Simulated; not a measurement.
# Rh4As4, revPBE: a self-consistent calculation at fixed positions

Program: an electronic-structure code (development build), plane waves with its own PAW datasets. The cell matches entry 9017395 of the Crystallography Open Database, at 1.047 times its volume per atom.

## Input

Lengths are in Å, energies in eV and positions fractional. Keys for the starting density, mixing and convergence are left out.

```yaml
crystal:
  lattice:
    - [5.70598996, 0.0, 0.0]
    - [0.0, 3.63477652, 0.0]
    - [0.0, 0.0, 6.09180422]
  atoms:
    - { symbol: Rh, position: [0.05, 0.25, 0.21] }
    - { symbol: Rh, position: [0.45, 0.75, 0.71] }
    - { symbol: Rh, position: [0.55, 0.25, 0.29] }
    - { symbol: Rh, position: [0.95, 0.75, 0.79] }
    - { symbol: As, position: [0.21, 0.25, 0.58] }
    - { symbol: As, position: [0.29, 0.75, 0.08] }
    - { symbol: As, position: [0.71, 0.25, 0.92] }
    - { symbol: As, position: [0.79, 0.75, 0.42] }
kpoints:
  mp_grid: { grid: [3, 5, 3], shift: [0.5, 0.0, 0.0] }
magnetization:
  spin_polarized: false
scf:
  occupations: { method: fermi_dirac }
  lower_state_search: "off"
hamiltonian:
  pseudopotentials: { kind: paw }
  xc: revpbe
basis:
  ecutwfc: 420
```

## Result

- Free energy: -45076.9634 eV per cell, -5634.6204 eV per atom (its zero depends on the PAW datasets)
- Energy extrapolated to zero smearing: -45076.8802 eV per cell
- Valence electrons: 128
- k-points at the start of the run: 12
- Spin: not polarised

Electrons near each atom are the smooth valence density's integral over a sphere (radii in Å: Rh 1.40, As 1.40). The spheres may overlap, only waves up to 11 Å⁻¹ are summed, and the values aren't ionic charges.

| Atom | Electrons |
|---|---|
| Rh 1 | 16.52 |
| Rh 2 | 16.52 |
| Rh 3 | 16.52 |
| Rh 4 | 16.52 |
| As 5 | 14.37 |
| As 6 | 14.37 |
| As 7 | 14.37 |
| As 8 | 14.37 |

Long-wave Fourier components of the smooth valence density, as its integral over the cell times exp(-iG·r), in electrons:

| h k l | d, Å | Re | Im |
|---|---|---|---|
| 1 0 1 | 4.165 | 2.11 | 0.00 |
| 1 0 -1 | 4.165 | 2.11 | 0.00 |
| 0 1 1 | 3.121 | -23.0 | 0.00 |
| 0 1 -1 | 3.121 | 23.0 | 0.00 |
| 0 0 2 | 3.046 | -16.4 | 0.00 |
| 2 0 0 | 2.853 | -0.71 | 0.00 |
| 1 1 1 | 2.738 | 28.8 | 0.00 |
| 1 1 -1 | 2.738 | 28.8 | 0.00 |
| 1 -1 1 | 2.738 | -28.8 | 0.00 |
| 1 -1 -1 | 2.738 | -28.8 | 0.00 |
| 1 0 2 | 2.687 | -36.1 | 0.00 |
| 1 0 -2 | 2.687 | 36.1 | 0.00 |
| 2 0 1 | 2.584 | -13.1 | 0.00 |
| 2 0 -1 | 2.584 | 13.1 | 0.00 |

This state isn't known to be the ground state.
